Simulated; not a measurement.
# Yb6Ag4, PBE: a self-consistent calculation at fixed positions

Program: an electronic-structure code (development build), plane waves with its own PAW datasets. The cell is disordered. It was generated, and needn't be a real material.

## Input

Lengths are in Å, energies in eV and positions fractional. Keys for the starting density, mixing and convergence are left out.

```yaml
crystal:
  lattice:
    - [7.150072, 0.338738, 1.60388]
    - [-0.145035, 6.442266, -0.502364]
    - [0.776646, -1.447948, 7.185396]
  atoms:
    - { symbol: Yb, position: [0.982009, 0.050512, 0.482117] }
    - { symbol: Yb, position: [0.669095, 0.436874, 0.48237] }
    - { symbol: Yb, position: [0.51833, 0.608953, 0.007591] }
    - { symbol: Yb, position: [0.803615, 0.172149, 0.986452] }
    - { symbol: Ag, position: [0.175696, 0.866119, 0.897707] }
    - { symbol: Ag, position: [0.368033, 0.117604, 0.179956] }
    - { symbol: Ag, position: [0.073687, 0.58405, 0.502253] }
    - { symbol: Ag, position: [0.957289, 0.623614, 0.170871] }
    - { symbol: Yb, position: [0.543237, 0.925519, 0.447106] }
    - { symbol: Yb, position: [0.228617, 0.353276, 0.756903] }
kpoints:
  mp_grid: { grid: [3, 3, 3], shift: [0.0, 0.5, 0.0] }
magnetization:
  spin_polarized: false
scf:
  occupations: { method: fermi_dirac }
  lower_state_search: "off"
hamiltonian:
  pseudopotentials: { kind: paw }
  xc: pbe
basis:
  ecutwfc: 420
```

## Result

- Free energy: -113131.1429 eV per cell, -11313.1143 eV per atom (its zero depends on the PAW datasets)
- Energy extrapolated to zero smearing: -113130.8527 eV per cell
- Valence electrons: 220
- k-points at the start of the run: 14
- Spin: not polarised

Electrons near each atom are the smooth valence density's integral over a sphere (radii in Å: Yb 1.40, Ag 1.40). The spheres may overlap, only waves up to 11 Å⁻¹ are summed, and the values aren't ionic charges.

| Atom | Electrons |
|---|---|
| Yb 1 | 22.00 |
| Yb 2 | 22.03 |
| Yb 3 | 21.96 |
| Yb 4 | 21.99 |
| Ag 5 | 17.94 |
| Ag 6 | 17.97 |
| Ag 7 | 17.94 |
| Ag 8 | 18.02 |
| Yb 9 | 22.01 |
| Yb 10 | 22.03 |

Long-wave Fourier components of the smooth valence density, as its integral over the cell times exp(-iG·r), in electrons:

| h k l | d, Å | Re | Im |
|---|---|---|---|
| 1 0 0 | 6.947 | 7.01 | -2.71 |
| 0 0 1 | 6.714 | -7.30 | -9.72 |
| 0 1 0 | 6.185 | -2.71 | -5.97 |
| 1 0 1 | 5.858 | 14.0 | -1.78 |
| 0 1 -1 | 5.396 | -15.0 | 13.5 |
| 1 1 0 | 4.867 | 8.91 | -6.27 |
| 1 -1 1 | 4.665 | -24.2 | 18.5 |
| 1 -1 0 | 4.407 | -6.64 | -4.05 |
| 1 0 -1 | 4.201 | -33.4 | -21.0 |
| 0 1 1 | 4.006 | 9.49 | -8.49 |
| 1 1 -1 | 3.947 | 28.2 | -24.5 |
| 1 1 1 | 3.934 | 16.7 | 16.1 |
| 2 0 1 | 3.591 | -4.32 | -1.15 |
| 1 0 2 | 3.494 | -6.83 | 47.7 |

This state isn't known to be the ground state.
